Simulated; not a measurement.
# Al5Se8Tl, r2SCAN: a self-consistent calculation at fixed positions

Program: an electronic-structure code (development build), plane waves with its own PAW datasets. The cell is a known structure type with other elements put in, at an estimated volume. It was generated, and needn't be a real material.

## Input

Lengths are in Å, energies in eV and positions fractional. Keys for the starting density, mixing and convergence are left out.

```yaml
crystal:
  lattice:
    - [0.0, 3.514726, 0.0]
    - [9.307087, -1.757363, 0.0]
    - [2.189097, 0.0, -8.760446]
  atoms:
    - { symbol: Al, position: [0.5, 0.0, 0.5] }
    - { symbol: Se, position: [0.2583, 0.5166, 0.6582] }
    - { symbol: Se, position: [0.7417, 0.4834, 0.3418] }
    - { symbol: Se, position: [0.5849, 0.1698, 0.6849] }
    - { symbol: Se, position: [0.4151, 0.8302, 0.3151] }
    - { symbol: Al, position: [0.149, 0.298, 0.5045] }
    - { symbol: Al, position: [0.851, 0.702, 0.4955] }
    - { symbol: Tl, position: [0.0, 0.0, 0.0] }
    - { symbol: Se, position: [0.6595, 0.319, 0.9979] }
    - { symbol: Se, position: [0.3405, 0.681, 0.0021] }
    - { symbol: Al, position: [0.79, 0.58, 0.8521] }
    - { symbol: Al, position: [0.21, 0.42, 0.1479] }
    - { symbol: Se, position: [0.9278, 0.8556, 0.6822] }
    - { symbol: Se, position: [0.0722, 0.1444, 0.3178] }
kpoints:
  mp_grid: { grid: [5, 2, 2], shift: [0.0, 0.5, 0.0] }
magnetization:
  spin_polarized: false
scf:
  occupations: { method: gaussian, width: 0.0933 }
  lower_state_search: "off"
hamiltonian:
  pseudopotentials: { kind: paw }
  xc: r2scan
basis:
  ecutwfc: 500
```

## Result

- Free energy: -57997.0899 eV per cell, -4142.6493 eV per atom (its zero depends on the PAW datasets)
- Energy extrapolated to zero smearing: -57997.0899 eV per cell
- Valence electrons: 156
- k-points at the start of the run: 10
- Spin: not polarised

Electrons near each atom are the smooth valence density's integral over a sphere (radii in Å: Al 1.40, Se 1.40, Tl 1.40). The spheres may overlap, only waves up to 11 Å⁻¹ are summed, and the values aren't ionic charges.

| Atom | Electrons |
|---|---|
| Al 1 | 2.18 |
| Se 2 | 15.21 |
| Se 3 | 15.21 |
| Se 4 | 15.20 |
| Se 5 | 15.20 |
| Al 6 | 2.14 |
| Al 7 | 2.14 |
| Tl 8 | 11.12 |
| Se 9 | 15.17 |
| Se 10 | 15.17 |
| Al 11 | 2.12 |
| Al 12 | 2.12 |
| Se 13 | 15.25 |
| Se 14 | 15.25 |

Long-wave Fourier components of the smooth valence density, as its integral over the cell times exp(-iG·r), in electrons:

| h k l | d, Å | Re | Im |
|---|---|---|---|
| 0 1 0 | 9.029 | -1.01 | 0.00 |
| 0 0 1 | 8.760 | -3.39 | 0.00 |
| 0 1 1 | 7.223 | -2.73 | 0.00 |
| 0 1 -1 | 5.641 | -0.51 | 0.00 |
| 0 2 0 | 4.515 | -1.91 | 0.00 |
| 0 2 1 | 4.480 | -8.65 | 0.00 |
| 0 0 2 | 4.380 | -7.30 | 0.00 |
| 0 1 2 | 4.380 | -8.87 | 0.00 |
| 0 2 -1 | 3.667 | -14.2 | 0.00 |
| 0 1 -2 | 3.612 | -10.3 | 0.00 |
| 0 2 2 | 3.612 | -6.17 | 0.00 |
| 1 0 0 | 3.450 | -4.85 | 0.00 |
| 1 -1 0 | 3.450 | -4.85 | 0.00 |
| 1 0 1 | 3.262 | -6.55 | 0.00 |

This state isn't known to be the ground state.
